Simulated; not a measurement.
# NiTiSb, HSE06: a self-consistent calculation at fixed positions

Program: an electronic-structure code (development build), plane waves with its own PAW datasets. The cell is strained, with displaced atoms. It was generated, and needn't be a real material.

## Input

Lengths are in Å, energies in eV and positions fractional. Keys for the starting density, mixing and convergence are left out.

```yaml
crystal:
  lattice:
    - [0.106073, 2.898195, 2.958931]
    - [2.948378, 0.074714, 2.99029]
    - [3.099033, 3.080209, -0.075941]
  atoms:
    - { symbol: Ni, position: [0.996322, 0.975758, 0.966287] }
    - { symbol: Ti, position: [0.250332, 0.315661, 0.221947] }
    - { symbol: Sb, position: [0.788039, 0.668928, 0.740971] }
kpoints:
  mp_grid: { grid: [3, 3, 3], shift: [0, 0, 0] }
magnetization:
  spin_polarized: false
scf:
  occupations: { method: fermi_dirac }
hamiltonian:
  pseudopotentials: { kind: paw }
  xc: hse06
basis:
  ecutwfc: 420
```

## Result

The hybrid ran on the mesh above. Its free energy and density were then corrected to a 5×5×5 mesh, by adding the change that a PBE run showed between the two meshes.

- Free energy: -14826.1365 eV per cell, -4942.0455 eV per atom (its zero depends on the PAW datasets)
- Valence electrons: 45
- k-points at the start of the run: 14
- Spin: not polarised

Electrons near each atom are the smooth valence density's integral over a sphere (radii in Å: Ni 1.38, Ti 1.40, Sb 1.40). The spheres may overlap, only waves up to 11 Å⁻¹ are summed, and the values aren't ionic charges.

| Atom | Electrons |
|---|---|
| Ni 1 | 18.29 |
| Ti 2 | 10.98 |
| Sb 3 | 13.44 |

Long-wave Fourier components of the smooth valence density, as its integral over the cell times exp(-iG·r), in electrons:

| h k l | d, Å | Re | Im |
|---|---|---|---|
| 0 0 1 | 3.596 | 15.3 | 5.18 |
| 1 1 1 | 3.478 | 18.7 | 3.95 |
| 0 1 0 | 3.359 | 6.27 | 3.49 |
| 1 0 0 | 3.312 | 16.6 | 1.89 |
| 1 1 0 | 3.011 | -1.67 | 3.01 |
| 0 1 1 | 2.962 | -1.58 | 1.86 |
| 1 0 1 | 2.942 | -2.38 | 3.52 |
| 1 1 2 | 2.184 | 20.6 | 8.45 |
| 0 1 -1 | 2.142 | 21.1 | -0.78 |
| 1 0 -1 | 2.125 | 21.9 | -4.79 |
| 1 2 1 | 2.098 | 17.5 | 7.11 |
| 2 1 1 | 2.068 | 20.9 | 3.63 |
| 1 -1 0 | 2.003 | 19.0 | -3.42 |
| 1 1 -1 | 1.849 | 6.23 | 1.24 |

This state isn't known to be the ground state.
